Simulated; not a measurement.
# Pd4Ge2Y4, PBE: a self-consistent calculation at fixed positions

Program: an electronic-structure code (development build), plane waves with its own PAW datasets. The cell is disordered. It was generated, and needn't be a real material.

## Input

Lengths are in Å, energies in eV and positions fractional. Keys for the starting density, mixing and convergence are left out.

```yaml
crystal:
  lattice:
    - [5.444828, -0.612439, -0.232162]
    - [0.517586, 7.111566, -1.78511]
    - [-0.167615, 0.235428, 6.088401]
  atoms:
    - { symbol: Pd, position: [0.818536, 0.180706, 0.467677] }
    - { symbol: Pd, position: [0.099058, 0.641682, 0.06702] }
    - { symbol: Pd, position: [0.654683, 0.219306, 0.071472] }
    - { symbol: Pd, position: [0.082927, 0.003388, 0.157054] }
    - { symbol: Ge, position: [0.396011, 0.73065, 0.551017] }
    - { symbol: Ge, position: [0.243861, 0.396069, 0.353934] }
    - { symbol: "Y", position: [0.577908, 0.847678, 0.176471] }
    - { symbol: "Y", position: [0.649124, 0.490122, 0.782918] }
    - { symbol: "Y", position: [0.166102, 0.255098, 0.856849] }
    - { symbol: "Y", position: [0.916408, 0.841649, 0.643602] }
kpoints:
  mp_grid: { grid: [4, 3, 3], shift: [0.5, 0.0, 0.0] }
magnetization:
  spin_polarized: false
scf:
  occupations: { method: fermi_dirac }
  lower_state_search: "off"
hamiltonian:
  pseudopotentials: { kind: paw }
  xc: pbe
basis:
  ecutwfc: 420
```

## Result

- Free energy: -51878.9783 eV per cell, -5187.8978 eV per atom (its zero depends on the PAW datasets)
- Energy extrapolated to zero smearing: -51878.8598 eV per cell
- Valence electrons: 144
- k-points at the start of the run: 18
- Spin: not polarised

Electrons near each atom are the smooth valence density's integral over a sphere (radii in Å: Pd 1.40, Ge 1.40, Y 1.40). The spheres may overlap, only waves up to 11 Å⁻¹ are summed, and the values aren't ionic charges.

| Atom | Electrons |
|---|---|
| Pd 1 | 17.34 |
| Pd 2 | 17.24 |
| Pd 3 | 17.22 |
| Pd 4 | 17.30 |
| Ge 5 | 13.02 |
| Ge 6 | 12.71 |
| Y 7 | 8.90 |
| Y 8 | 8.97 |
| Y 9 | 8.91 |
| Y 10 | 8.88 |

Long-wave Fourier components of the smooth valence density, as its integral over the cell times exp(-iG·r), in electrons:

| h k l | d, Å | Re | Im |
|---|---|---|---|
| 0 1 0 | 7.184 | 5.37 | -8.22 |
| 0 0 1 | 5.943 | 8.41 | -21.6 |
| 1 0 0 | 5.464 | 13.8 | -1.79 |
| 0 1 -1 | 5.140 | 7.62 | 10.5 |
| 1 -1 0 | 4.445 | -7.50 | 15.6 |
| 1 1 0 | 4.259 | 29.0 | 12.9 |
| 1 0 -1 | 4.196 | 16.6 | 3.24 |
| 0 1 1 | 4.170 | -6.15 | -13.8 |
| 1 0 1 | 3.868 | -1.37 | -10.1 |
| 1 1 -1 | 3.818 | -20.3 | 14.4 |
| 1 -1 1 | 3.673 | 1.18 | -21.4 |
| 0 2 0 | 3.592 | -22.6 | -8.04 |
| 1 -1 -1 | 3.456 | -13.0 | -37.2 |
| 0 2 -1 | 3.407 | 9.09 | -3.38 |

This state isn't known to be the ground state.
